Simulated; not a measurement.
# NiFe2, r2SCAN0: a self-consistent calculation at fixed positions

Program: an electronic-structure code (development build), plane waves with its own PAW datasets. The cell is a known structure type with other elements put in, at an estimated volume. It was generated, and needn't be a real material.

## Input

Lengths are in Å, energies in eV and positions fractional. Keys for the starting density, mixing and convergence are left out.

```yaml
crystal:
  lattice:
    - [1.50494127, 2.60663281, 0.0]
    - [-1.50494127, 2.60663281, 0.0]
    - [0.0, 0.0, 3.9038405]
  atoms:
    - { symbol: Ni, position: [0.0, 0.0, 0.0], spin: 2.0 }
    - { symbol: Fe, position: [0.33333, 0.33334, 0.25], spin: -4.0 }
    - { symbol: Fe, position: [0.66667, 0.66666, 0.75], spin: 4.0 }
kpoints:
  mp_grid: { grid: [7, 7, 5], shift: [0, 0, 0] }
magnetization:
  spin_polarized: true
scf:
  occupations: { method: fermi_dirac, width: 0.0334 }
hamiltonian:
  pseudopotentials: { kind: paw }
  xc: r2scan0
basis:
  ecutwfc: 500
```

## Result

- Free energy: -14804.4111 eV per cell, -4934.8037 eV per atom (its zero depends on the PAW datasets)
- Energy extrapolated to zero smearing: -14804.4110 eV per cell
- Valence electrons: 50
- k-points at the start of the run: 32
- Spin: collinear
- Total spin moment of the cell: about 6.8 μB

Electrons near each atom are the smooth valence density's integral over a sphere (radii in Å: Ni 1.38, Fe 1.40). The spheres may overlap, only waves up to 11 Å⁻¹ are summed, and the values aren't ionic charges. The spin moments are the program's own, from other spheres that don't overlap.

| Atom | Electrons | Spin moment, μB |
|---|---|---|
| Ni 1 | 20.33 | 1.05 |
| Fe 2 | 16.94 | 2.88 |
| Fe 3 | 16.94 | 2.88 |

Long-wave Fourier components of the smooth valence density, as its integral over the cell times exp(-iG·r), in electrons:

| h k l | d, Å | Re | Im |
|---|---|---|---|
| 0 0 1 | 3.904 | 15.2 | 0.00 |
| 0 1 0 | 2.607 | 2.25 | 0.00 |
| 1 0 0 | 2.607 | 2.25 | 0.00 |
| 1 1 0 | 2.607 | 2.25 | 0.00 |
| 1 1 1 | 2.168 | 26.8 | 0.00 |
| 1 1 -1 | 2.168 | -4.55 | 0.00 |
| 0 1 1 | 2.168 | -4.55 | 0.00 |
| 0 1 -1 | 2.168 | 26.8 | 0.00 |
| 1 0 1 | 2.168 | -4.55 | 0.00 |
| 1 0 -1 | 2.168 | 26.8 | 0.00 |
| 0 0 2 | 1.952 | -6.22 | 0.00 |
| 0 1 2 | 1.562 | 14.5 | 0.00 |
| 0 1 -2 | 1.562 | 14.6 | 0.00 |
| 1 0 2 | 1.562 | 14.5 | 0.00 |

This state isn't known to be the ground state.
